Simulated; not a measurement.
# Ag2O6Rb2, a composed functional: a self-consistent calculation at fixed positions

Program: an electronic-structure code (development build), plane waves with its own PAW datasets. The cell is a known structure type with other elements put in, then strained and with its atoms displaced. It was generated, and needn't be a real material.

## Input

Lengths are in Å, energies in eV and positions fractional. Keys for the starting density, mixing and convergence are left out.

```yaml
crystal:
  lattice:
    - [-2.958202, 3.097537, 4.106481]
    - [3.065736, -3.16505, 4.23787]
    - [2.964418, 3.171266, -4.157156]
  atoms:
    - { symbol: Ag, position: [0.501945, 0.001152, 0.512595] }
    - { symbol: Ag, position: [0.995586, 0.497072, 0.492665] }
    - { symbol: O, position: [0.739317, 0.243195, 0.483222] }
    - { symbol: O, position: [0.235156, 0.728519, 0.496926] }
    - { symbol: Rb, position: [0.261583, 0.251198, 0.016249] }
    - { symbol: Rb, position: [0.746213, 0.755091, 0.996861] }
    - { symbol: O, position: [0.713244, 0.240333, 0.940815] }
    - { symbol: O, position: [0.235047, 0.246222, 0.488994] }
    - { symbol: O, position: [0.270757, 0.770677, 0.047457] }
    - { symbol: O, position: [0.770158, 0.756282, 0.506496] }
kpoints:
  mp_grid: { grid: [4, 4, 4], shift: [0.0, 0.5, 0.0] }
magnetization:
  spin_polarized: false
scf:
  occupations: { method: fermi_dirac }
  lower_state_search: "off"
hamiltonian:
  pseudopotentials: { kind: paw }
  xc:
    exchange: { pbe: { weight: 1.0, kappa: 1.261, mu: 0.1711 } }
    correlation: pbesol
basis:
  ecutwfc: 420
```

## Result

- Free energy: -25007.7599 eV per cell, -2500.7760 eV per atom (its zero depends on the PAW datasets)
- Energy extrapolated to zero smearing: -25007.4665 eV per cell
- Valence electrons: 92
- k-points at the start of the run: 32
- Spin: not polarised

Electrons near each atom are the smooth valence density's integral over a sphere (radii in Å: Ag 1.40, O 0.95, Rb 1.40). The spheres may overlap, only waves up to 11 Å⁻¹ are summed, and the values aren't ionic charges.

| Atom | Electrons |
|---|---|
| Ag 1 | 18.38 |
| Ag 2 | 18.18 |
| O 3 | 5.43 |
| O 4 | 5.47 |
| Rb 5 | 7.49 |
| Rb 6 | 7.49 |
| O 7 | 5.49 |
| O 8 | 5.40 |
| O 9 | 5.40 |
| O 10 | 5.41 |

Long-wave Fourier components of the smooth valence density, as its integral over the cell times exp(-iG·r), in electrons:

| h k l | d, Å | Re | Im |
|---|---|---|---|
| 0 1 -1 | 5.051 | -0.34 | -1.36 |
| 1 0 0 | 4.973 | -1.21 | 0.54 |
| 0 1 0 | 4.948 | 1.01 | -0.48 |
| 1 0 -1 | 4.826 | 0.55 | 1.36 |
| 0 0 1 | 4.350 | -29.2 | -0.44 |
| 1 -1 0 | 4.340 | -28.6 | -1.01 |
| 1 1 -1 | 4.171 | 28.4 | -0.80 |
| 1 -1 1 | 3.134 | 26.0 | -1.35 |
| 0 2 -1 | 3.054 | -24.7 | 0.98 |
| 1 1 0 | 3.022 | -24.8 | 1.88 |
| 1 -1 -1 | 3.014 | 24.6 | -0.08 |
| 1 1 -2 | 2.999 | -24.9 | -1.10 |
| 2 0 -1 | 2.963 | -24.2 | -0.83 |
| 1 -2 1 | 2.657 | 3.23 | -0.89 |

This state isn't known to be the ground state.
